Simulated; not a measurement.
# Os2BaN2, r2SCAN with spin-orbit coupling: a self-consistent calculation at fixed positions

Program: an electronic-structure code (development build), plane waves with its own PAW datasets. The cell is a known structure type with other elements put in, then strained and with its atoms displaced. It was generated, and needn't be a real material.

## Input

Lengths are in Å, energies in eV and positions fractional. Keys for the starting density, mixing and convergence are left out.

```yaml
crystal:
  lattice:
    - [-0.000238, 3.960949, -0.008673]
    - [3.948553, -0.000238, 0.001345]
    - [1.972225, 1.992817, -5.659399]
  atoms:
    - { symbol: Os, position: [0.751657, 0.243803, 0.501981] }
    - { symbol: Os, position: [0.25156, 0.748827, 0.502224] }
    - { symbol: Ba, position: [0.001082, 0.989953, 0.997968] }
    - { symbol: "N", position: [0.31053, 0.307259, 0.363549] }
    - { symbol: "N", position: [0.687187, 0.680541, 0.643503] }
kpoints:
  mp_grid: { grid: [5, 5, 3], shift: [0.5, 0.5, 0.5] }
magnetization:
  noncollinear: true
  spin_orbit: true
scf:
  occupations: { method: cold, width: 0.1064 }
hamiltonian:
  pseudopotentials: { kind: paw_fr }
  xc: r2scan
basis:
  ecutwfc: 500
```

## Result

- Free energy: -29464.4323 eV per cell, -5892.8865 eV per atom (its zero depends on the PAW datasets)
- Energy extrapolated to zero smearing: -29464.4328 eV per cell
- Valence electrons: 52
- k-points at the start of the run: 38
- Spin: spinor wavefunctions, with every site's spin moment under 0.01 μB

Electrons near each atom are the smooth valence density's integral over a sphere (radii in Å: Os 1.40, Ba 1.40, N 1.02). The spheres may overlap, only waves up to 11 Å⁻¹ are summed, and the values aren't ionic charges.

| Atom | Electrons |
|---|---|
| Os 1 | 15.11 |
| Os 2 | 15.11 |
| Ba 3 | 7.39 |
| N 4 | 4.86 |
| N 5 | 4.85 |

Long-wave Fourier components of the smooth valence density, as its integral over the cell times exp(-iG·r), in electrons:

| h k l | d, Å | Re | Im |
|---|---|---|---|
| 0 0 1 | 5.656 | -25.6 | 0.58 |
| 1 0 1 | 3.744 | 1.11 | 0.09 |
| 1 0 0 | 3.733 | 1.82 | -0.05 |
| 0 1 0 | 3.729 | 2.07 | 0.20 |
| 0 1 1 | 3.727 | 0.77 | 0.31 |
| 0 0 2 | 2.828 | 18.0 | -0.30 |
| 1 -1 0 | 2.797 | -7.69 | 0.16 |
| 1 1 1 | 2.796 | -7.73 | 0.37 |
| 1 0 2 | 2.737 | 8.78 | -0.18 |
| 0 1 -1 | 2.728 | 8.37 | 0.48 |
| 0 1 2 | 2.726 | 9.02 | 0.20 |
| 1 0 -1 | 2.725 | 8.58 | 0.11 |
| 1 -1 1 | 2.510 | 13.7 | -0.65 |
| 1 1 2 | 2.509 | 14.0 | -0.03 |

This state isn't known to be the ground state.
